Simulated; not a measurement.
# S2Ag2Cu2, a composed functional: a self-consistent calculation at fixed positions

Program: an electronic-structure code (development build), plane waves with its own PAW datasets. The cell matches entry 8103391 of the Crystallography Open Database, at 0.993 times its volume per atom.

## Input

Lengths are in Å, energies in eV and positions fractional. Keys for the starting density, mixing and convergence are left out.

```yaml
crystal:
  lattice:
    - [2.02530862, 3.32230428, 0.0]
    - [2.02530862, -3.32230428, 0.0]
    - [0.0, 0.0, -7.9715349]
  atoms:
    - { symbol: S, position: [0.8, 0.2, 0.75] }
    - { symbol: S, position: [0.2, 0.8, 0.25] }
    - { symbol: Ag, position: [0.0, 0.0, 0.0] }
    - { symbol: Ag, position: [0.0, 0.0, 0.5] }
    - { symbol: Cu, position: [0.46, 0.54, 0.75] }
    - { symbol: Cu, position: [0.54, 0.46, 0.25] }
kpoints:
  mp_grid: { grid: [5, 5, 3], shift: [0.5, 0.5, 0.5] }
magnetization:
  spin_polarized: false
scf:
  occupations: { method: fermi_dirac, width: 0.0563 }
  lower_state_search: "off"
hamiltonian:
  pseudopotentials: { kind: paw }
  xc:
    exchange: { pbe: { weight: 1.0, kappa: 0.596, mu: 0.1343 } }
    correlation: pbesol
basis:
  ecutwfc: 420
```

## Result

- Free energy: -30015.9463 eV per cell, -5002.6577 eV per atom (its zero depends on the PAW datasets)
- Energy extrapolated to zero smearing: -30015.9462 eV per cell
- Valence electrons: 88
- k-points at the start of the run: 18
- Spin: not polarised

Electrons near each atom are the smooth valence density's integral over a sphere (radii in Å: S 1.32, Ag 1.40, Cu 1.40). The spheres may overlap, only waves up to 11 Å⁻¹ are summed, and the values aren't ionic charges.

| Atom | Electrons |
|---|---|
| S 1 | 5.54 |
| S 2 | 5.54 |
| Ag 3 | 18.07 |
| Ag 4 | 18.07 |
| Cu 5 | 18.73 |
| Cu 6 | 18.73 |

Long-wave Fourier components of the smooth valence density, as its integral over the cell times exp(-iG·r), in electrons:

| h k l | d, Å | Re | Im |
|---|---|---|---|
| 0 0 2 | 3.986 | -10.1 | 0.00 |
| 0 1 0 | 3.459 | -0.26 | 0.00 |
| 1 0 0 | 3.459 | -0.26 | 0.00 |
| 1 -1 0 | 3.322 | 48.7 | 0.00 |
| 0 1 1 | 3.173 | -2.04 | 0.00 |
| 0 1 -1 | 3.173 | 2.04 | 0.00 |
| 1 0 1 | 3.173 | 2.04 | 0.00 |
| 1 0 -1 | 3.173 | -2.04 | 0.00 |
| 1 -1 1 | 3.067 | -17.3 | 0.00 |
| 1 -1 -1 | 3.067 | 17.3 | 0.00 |
| 0 1 2 | 2.612 | 47.7 | 0.00 |
| 0 1 -2 | 2.612 | 47.7 | 0.00 |
| 1 0 2 | 2.612 | 47.7 | 0.00 |
| 1 0 -2 | 2.612 | 47.7 | 0.00 |

This state isn't known to be the ground state.
